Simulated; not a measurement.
# P2S2U2, PBEsol +U with spin-orbit coupling: a self-consistent calculation at fixed positions

Program: an electronic-structure code (development build), plane waves with its own PAW datasets. The cell is a known structure type with other elements put in, at an estimated volume. It was generated, and needn't be a real material. It carries a charge of +1 e.

## Input

Lengths are in Å, energies in eV and positions fractional. Keys for the starting density, mixing and convergence are left out.

```yaml
crystal:
  lattice:
    - [3.857189, 0.0, 0.0]
    - [0.0, 3.857189, 0.0]
    - [0.0, 0.0, 7.990659]
  atoms:
    - { symbol: P, position: [0.0, 0.0, 0.0] }
    - { symbol: P, position: [0.5, 0.5, 0.0] }
    - { symbol: S, position: [0.5, 0.0, 0.6435] }
    - { symbol: S, position: [0.0, 0.5, 0.3565] }
    - { symbol: U, position: [0.5, 0.0, 0.261], spin: 2, spin_axis: [0.0, 0.0, 1.0] }
    - { symbol: U, position: [0.0, 0.5, 0.739], spin: -2, spin_axis: [0.0, 0.0, 1.0] }
kpoints:
  mp_grid: { grid: [5, 5, 3], shift: [0.5, 0.5, 0.0] }
magnetization:
  noncollinear: true
  spin_orbit: true
scf:
  occupations: { method: fermi_dirac }
hamiltonian:
  pseudopotentials: { kind: paw_fr }
  xc: pbesol
  hubbard:
    projectors: all-electron-ortho-atomic
    sites: [{ species: U, l: f, u: 6.49, j: 0.52 }]
total_charge: 1
basis:
  ecutwfc: 420
```

## Result

- Free energy: -31245.5071 eV per cell, -5207.5845 eV per atom (its zero depends on the PAW datasets)
- Energy extrapolated to zero smearing: -31245.4836 eV per cell
- Valence electrons: 49
- k-points at the start of the run: 75 (the crystal's symmetry wasn't imposed)
- Spin: spinor wavefunctions
- Total spin moment of the cell: about (0.0, 0.0, 0.0) μB

Electrons near each atom are the smooth valence density's integral over a sphere (radii in Å: P 1.39, S 1.32, U 1.40). The spheres may overlap, only waves up to 11 Å⁻¹ are summed, and the values aren't ionic charges. The spin moments are the program's own, under a smooth weight round each atom that overlaps its neighbours', so an atom can show some of a neighbour's spin and they needn't add up to the total.

| Atom | Electrons | Spin moment (x, y, z), μB |
|---|---|---|
| P 1 | 4.52 | 0.00, 0.00, 0.00 |
| P 2 | 4.52 | 0.00, 0.00, 0.00 |
| S 3 | 5.38 | 0.00, 0.00, 0.00 |
| S 4 | 5.38 | 0.00, 0.00, 0.00 |
| U 5 | 10.67 | 0.15, -0.15, -0.08 |
| U 6 | 10.67 | -0.16, 0.16, 0.07 |

Eigenvalues of the Hubbard occupation matrices (spin and orbital together):

- U 5 5f: 0.01 0.01 0.02 0.02 0.03 0.03 0.03 0.03 0.03 0.04 0.05 0.06 0.99 0.99
- U 6 5f: 0.01 0.01 0.02 0.02 0.03 0.03 0.03 0.03 0.03 0.04 0.05 0.06 0.99 0.99

Long-wave Fourier components of the smooth valence density, as the integral over the cell of the density times exp(-iG·r), in electrons:

| h k l | d, Å | Re | Im |
|---|---|---|---|
| 0 0 1 | 7.991 | 0.40 | 0.00 |
| 0 0 2 | 3.995 | -11.7 | 0.00 |
| 0 1 1 | 3.474 | 0.00 | -8.14 |
| 0 1 -1 | 3.474 | 0.00 | 8.14 |
| 1 0 1 | 3.474 | 0.00 | 8.14 |
| 1 0 -1 | 3.474 | 0.00 | -8.14 |
| 0 1 2 | 2.775 | 0.00 | -3.23 |
| 0 1 -2 | 2.775 | 0.00 | 3.22 |
| 1 0 2 | 2.775 | 0.00 | 3.22 |
| 1 0 -2 | 2.775 | 0.00 | -3.23 |
| 1 1 0 | 2.727 | -10.6 | 0.00 |
| 1 -1 0 | 2.727 | -10.6 | 0.00 |
| 0 0 3 | 2.664 | 7.76 | 0.00 |
| 1 1 1 | 2.581 | 5.34 | 0.00 |

This state isn't known to be the ground state. An open f shell has many self-consistent states, and a run often ends in a higher one.
